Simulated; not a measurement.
# Ba2CuTeO2, a composed functional: a self-consistent calculation at fixed positions

Program: an electronic-structure code (development build), plane waves with its own PAW datasets. The cell is a known structure type with other elements put in, then strained and with its atoms displaced. It was generated, and needn't be a real material.

## Input

Lengths are in Å, energies in eV and positions fractional. Keys for the starting density, mixing and convergence are left out.

```yaml
crystal:
  lattice:
    - [4.33877, 0.049116, -0.027414]
    - [-2.126849, 3.700113, -0.011971]
    - [-2.217997, 1.149084, 9.885315]
  atoms:
    - { symbol: Ba, position: [0.743219, 0.270463, 0.241778] }
    - { symbol: Ba, position: [0.262512, 0.764681, 0.749509] }
    - { symbol: Cu, position: [0.485399, 0.489951, 0.48823], spin: 1.0 }
    - { symbol: Te, position: [0.98084, 0.003292, 0.996337] }
    - { symbol: O, position: [0.432774, 0.55251, 0.316459] }
    - { symbol: O, position: [0.53112, 0.428339, 0.680797] }
kpoints:
  mp_grid: { grid: [3, 3, 1], shift: [0, 0, 0] }
magnetization:
  spin_polarized: true
scf:
  occupations: { method: fermi_dirac }
hamiltonian:
  pseudopotentials: { kind: paw }
  xc: { exchange: pbesol, correlation: pbesol, exx: { coeff: 0.209 } }
basis:
  ecutwfc: 420
```

## Result

The hybrid ran on the mesh above. Its free energy and density were then corrected to a 5×5×2 mesh, by adding the change that a PBEsol run showed between the two meshes.

- Free energy: -26421.5081 eV per cell, -4403.5847 eV per atom (its zero depends on the PAW datasets)
- Valence electrons: 67
- k-points at the start of the run: 5
- Spin: collinear
- Total spin moment of the cell: about 1.0 μB

Electrons near each atom are the smooth valence density's integral over a sphere (radii in Å: Ba 1.40, Cu 1.40, Te 1.40, O 0.95). The spheres may overlap, only waves up to 11 Å⁻¹ are summed, and the values aren't ionic charges. The spin moments are the program's own, from other spheres that don't overlap.

| Atom | Electrons | Spin moment, μB |
|---|---|---|
| Ba 1 | 7.39 | 0.01 |
| Ba 2 | 7.41 | 0.01 |
| Cu 3 | 19.30 | 0.06 |
| Te 4 | 14.08 | 0.64 |
| O 5 | 5.73 | 0.04 |
| O 6 | 5.63 | 0.06 |

Long-wave Fourier components of the smooth valence density, as its integral over the cell times exp(-iG·r), in electrons:

| h k l | d, Å | Re | Im |
|---|---|---|---|
| 0 0 1 | 9.879 | -7.72 | -1.02 |
| 0 0 2 | 4.939 | 9.50 | 2.25 |
| 1 0 0 | 3.747 | -15.0 | -1.22 |
| 0 1 0 | 3.701 | -14.3 | -1.78 |
| 1 -1 -1 | 3.685 | -13.5 | 1.64 |
| 1 0 -1 | 3.684 | 24.1 | 2.50 |
| 0 1 1 | 3.600 | 24.5 | 3.42 |
| 1 -1 0 | 3.597 | 25.0 | 1.54 |
| 1 0 1 | 3.347 | 34.6 | 4.20 |
| 0 1 -1 | 3.345 | 34.0 | -1.70 |
| 1 -1 -2 | 3.324 | 33.2 | -0.53 |
| 0 0 3 | 3.293 | 3.94 | -2.47 |
| 1 0 -2 | 3.216 | -1.11 | 1.96 |
| 1 -1 1 | 3.140 | -3.32 | 0.14 |

This state isn't known to be the ground state.
